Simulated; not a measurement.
# Ce2V2O8, PBEsol: a self-consistent calculation at fixed positions

Program: an electronic-structure code (development build), plane waves with its own PAW datasets. The cell is a known structure type with other elements put in, at an estimated volume. It was generated, and needn't be a real material.

## Input

Lengths are in Å, energies in eV and positions fractional. Keys for the starting density, mixing and convergence are left out.

```yaml
crystal:
  lattice:
    - [0.0, 5.16488144, 0.0]
    - [5.16488144, 0.0, 0.0]
    - [2.58244022, 2.58244022, -5.75177594]
  atoms:
    - { symbol: Ce, position: [0.875, 0.625, 0.75] }
    - { symbol: Ce, position: [0.125, 0.375, 0.25] }
    - { symbol: V, position: [0.375, 0.125, 0.75] }
    - { symbol: V, position: [0.625, 0.875, 0.25] }
    - { symbol: O, position: [0.7104, 0.3514, 0.5892] }
    - { symbol: O, position: [0.8514, 0.7004, 0.0892] }
    - { symbol: O, position: [0.2004, 0.0594, 0.5892] }
    - { symbol: O, position: [0.5594, 0.2104, 0.0892] }
    - { symbol: O, position: [0.2896, 0.6486, 0.4108] }
    - { symbol: O, position: [0.1486, 0.2996, 0.9108] }
    - { symbol: O, position: [0.7996, 0.9406, 0.4108] }
    - { symbol: O, position: [0.4406, 0.7896, 0.9108] }
kpoints:
  mp_grid: { grid: [4, 4, 3], shift: [0.0, 0.0, 0.5] }
magnetization:
  spin_polarized: false
scf:
  occupations: { method: fermi_dirac }
  lower_state_search: "off"
hamiltonian:
  pseudopotentials: { kind: paw }
  xc: pbesol
basis:
  ecutwfc: 420
```

## Result

- Free energy: -23242.1083 eV per cell, -1936.8424 eV per atom (its zero depends on the PAW datasets)
- Energy extrapolated to zero smearing: -23241.8265 eV per cell
- Valence electrons: 98
- k-points at the start of the run: 26
- Spin: not polarised

Electrons near each atom are the smooth valence density's integral over a sphere (radii in Å: Ce 1.40, V 1.40, O 0.95). The spheres may overlap, only waves up to 11 Å⁻¹ are summed, and the values aren't ionic charges.

| Atom | Electrons |
|---|---|
| Ce 1 | 9.31 |
| Ce 2 | 9.31 |
| V 3 | 13.98 |
| V 4 | 13.98 |
| O 5 | 5.69 |
| O 6 | 5.69 |
| O 7 | 5.69 |
| O 8 | 5.69 |
| O 9 | 5.69 |
| O 10 | 5.69 |
| O 11 | 5.69 |
| O 12 | 5.69 |

Long-wave Fourier components of the smooth valence density, as its integral over the cell times exp(-iG·r), in electrons:

| h k l | d, Å | Re | Im |
|---|---|---|---|
| 0 1 1 | 4.712 | 6.71 | 0.00 |
| 1 0 0 | 4.712 | -6.71 | 0.00 |
| 0 1 0 | 4.712 | 6.71 | 0.00 |
| 1 0 1 | 4.712 | 6.71 | 0.00 |
| 1 1 0 | 3.083 | -25.8 | 0.00 |
| 1 -1 1 | 3.083 | 25.8 | 0.00 |
| 1 -1 -1 | 3.083 | -25.8 | 0.00 |
| 1 1 2 | 3.083 | 25.8 | 0.00 |
| 0 1 2 | 3.079 | -13.6 | 0.00 |
| 0 1 -1 | 3.079 | -13.6 | 0.00 |
| 1 0 2 | 3.079 | 13.6 | 0.00 |
| 1 0 -1 | 3.079 | -13.6 | 0.00 |
| 0 0 2 | 2.876 | -9.24 | 0.00 |
| 0 2 1 | 2.582 | 1.29 | 0.00 |

This state isn't known to be the ground state.
